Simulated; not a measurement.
# Bi4Ag4Eu4, PBE +U: a self-consistent calculation at fixed positions

Program: an electronic-structure code (development build), plane waves with its own PAW datasets. The cell matches entry 7209318 of the Crystallography Open Database, at 0.996 times its volume per atom.

## Input

Lengths are in Å, energies in eV and positions fractional. Keys for the starting density, mixing and convergence are left out.

```yaml
crystal:
  lattice:
    - [4.86988758, 0.0, 0.0]
    - [-2.43494379, 4.21745046, 0.0]
    - [0.0, 0.0, 16.25426083]
  atoms:
    - { symbol: Bi, position: [0.3333, 0.6667, 0.125] }
    - { symbol: Bi, position: [0.3333, 0.6667, 0.625] }
    - { symbol: Bi, position: [0.6666, 0.3333, 0.375] }
    - { symbol: Bi, position: [0.6666, 0.3333, 0.875] }
    - { symbol: Ag, position: [0.3333, 0.6667, 0.375] }
    - { symbol: Ag, position: [0.3333, 0.6667, 0.875] }
    - { symbol: Ag, position: [0.6666, 0.3333, 0.125] }
    - { symbol: Ag, position: [0.6666, 0.3333, 0.625] }
    - { symbol: Eu, position: [0.0, 0.0, 0.0], spin: 7.0 }
    - { symbol: Eu, position: [0.0, 0.0, 0.5], spin: 7.0 }
    - { symbol: Eu, position: [0.0, 0.0, 0.25], spin: 7.0 }
    - { symbol: Eu, position: [0.0, 0.0, 0.75], spin: 7.0 }
kpoints:
  mp_grid: { grid: [4, 4, 2], shift: [0.0, 0.0, 0.5] }
magnetization:
  spin_polarized: true
scf:
  occupations: { method: fermi_dirac, width: 0.0538 }
hamiltonian:
  pseudopotentials: { kind: paw }
  xc: pbe
  hubbard:
    projectors: all-electron-ortho-atomic
    sites: [{ species: Eu, l: f, u: 4.04, j: 0.65 }]
basis:
  ecutwfc: 420
```

## Result

- Free energy: -115020.4565 eV per cell, -9585.0380 eV per atom (its zero depends on the PAW datasets)
- Energy extrapolated to zero smearing: -115020.4457 eV per cell
- Valence electrons: 204
- k-points at the start of the run: 7
- Spin: collinear

Electrons near each atom are the smooth valence density's integral over a sphere (radii in Å: Bi 1.40, Ag 1.40, Eu 1.40). The spheres may overlap, only waves up to 11 Å⁻¹ are summed, and the values aren't ionic charges. The spin moments are the program's own, from other spheres that don't overlap.

| Atom | Electrons | Spin moment, μB |
|---|---|---|
| Bi 1 | 13.01 | -0.03 |
| Bi 2 | 13.01 | -0.03 |
| Bi 3 | 13.01 | -0.03 |
| Bi 4 | 13.01 | -0.03 |
| Ag 5 | 18.10 | 0.00 |
| Ag 6 | 18.10 | 0.00 |
| Ag 7 | 18.10 | 0.00 |
| Ag 8 | 18.10 | 0.00 |
| Eu 9 | 14.83 | 6.96 |
| Eu 10 | 14.83 | 6.96 |
| Eu 11 | 14.83 | 6.96 |
| Eu 12 | 14.83 | 6.96 |

Long-wave Fourier components of the smooth valence density, as its integral over the cell times exp(-iG·r), in electrons:

| h k l | d, Å | Re | Im |
|---|---|---|---|
| 0 1 0 | 4.218 | -2.51 | 0.00 |
| 1 0 0 | 4.217 | -2.54 | -0.02 |
| 1 -1 0 | 4.217 | -2.54 | -0.02 |
| 0 0 4 | 4.064 | -52.9 | 0.00 |
| 0 1 2 | 3.743 | -16.3 | 0.00 |
| 0 1 -2 | 3.743 | 16.3 | 0.00 |
| 1 0 2 | 3.743 | 16.3 | 0.01 |
| 1 0 -2 | 3.743 | -16.3 | -0.01 |
| 1 -1 2 | 3.743 | -16.3 | -0.01 |
| 1 -1 -2 | 3.743 | 16.3 | 0.01 |
| 0 1 4 | 2.926 | 78.3 | 0.00 |
| 0 1 -4 | 2.926 | 78.3 | 0.00 |
| 1 0 4 | 2.926 | 78.4 | 0.01 |
| 1 0 -4 | 2.926 | 78.4 | 0.01 |

This state isn't known to be the ground state.
